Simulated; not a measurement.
# O2Ca2H2, a composed functional: a self-consistent calculation at fixed positions

Program: an electronic-structure code (development build), plane waves with its own PAW datasets. The cell is a known structure type with other elements put in, at an estimated volume. It was generated, and needn't be a real material.

## Input

Lengths are in Å, energies in eV and positions fractional. Keys for the starting density, mixing and convergence are left out.

```yaml
crystal:
  lattice:
    - [3.592659, 0.0, 0.0]
    - [0.0, 3.586382, 0.0]
    - [1.439104, 0.0, 5.971922]
  atoms:
    - { symbol: O, position: [0.937, 0.25, 0.227] }
    - { symbol: O, position: [0.063, 0.75, 0.773] }
    - { symbol: Ca, position: [0.491, 0.25, 0.829] }
    - { symbol: Ca, position: [0.509, 0.75, 0.171] }
    - { symbol: H, position: [0.668, 0.25, 0.386] }
    - { symbol: H, position: [0.332, 0.75, 0.614] }
kpoints:
  mp_grid: { grid: [5, 5, 3], shift: [0.0, 0.5, 0.0] }
magnetization:
  spin_polarized: false
scf:
  occupations: { method: fermi_dirac }
  lower_state_search: "off"
hamiltonian:
  pseudopotentials: { kind: paw }
  xc: { exchange: { rpbe: 0.62, slater: 0.38 }, correlation: pbe }
basis:
  ecutwfc: 420
```

## Result

- Free energy: -4743.1480 eV per cell, -790.5247 eV per atom (its zero depends on the PAW datasets)
- Energy extrapolated to zero smearing: -4743.1213 eV per cell
- Valence electrons: 34
- k-points at the start of the run: 24
- Spin: not polarised

Electrons near each atom are the smooth valence density's integral over a sphere (radii in Å: O 0.95, Ca 1.40, H 0.66). The spheres may overlap, only waves up to 11 Å⁻¹ are summed, and the values aren't ionic charges.

| Atom | Electrons |
|---|---|
| O 1 | 5.62 |
| O 2 | 5.62 |
| Ca 3 | 8.57 |
| Ca 4 | 8.57 |
| H 5 | 0.67 |
| H 6 | 0.67 |

Long-wave Fourier components of the smooth valence density, as its integral over the cell times exp(-iG·r), in electrons:

| h k l | d, Å | Re | Im |
|---|---|---|---|
| 0 0 1 | 5.972 | 8.08 | 0.00 |
| 1 0 0 | 3.493 | -4.28 | 0.00 |
| 1 0 1 | 3.380 | 0.99 | 0.00 |
| 0 1 1 | 3.075 | 0.28 | 0.00 |
| 0 1 -1 | 3.075 | -0.28 | 0.00 |
| 0 0 2 | 2.986 | -14.4 | 0.00 |
| 1 0 -1 | 2.747 | -7.66 | 0.00 |
| 1 0 2 | 2.589 | -1.23 | 0.00 |
| 1 1 0 | 2.502 | 3.17 | 0.00 |
| 1 -1 0 | 2.502 | -3.17 | 0.00 |
| 1 1 1 | 2.460 | -15.2 | 0.00 |
| 1 -1 1 | 2.460 | 15.2 | 0.00 |
| 0 1 2 | 2.295 | 5.98 | 0.00 |
| 0 1 -2 | 2.295 | -5.98 | 0.00 |

This state isn't known to be the ground state.
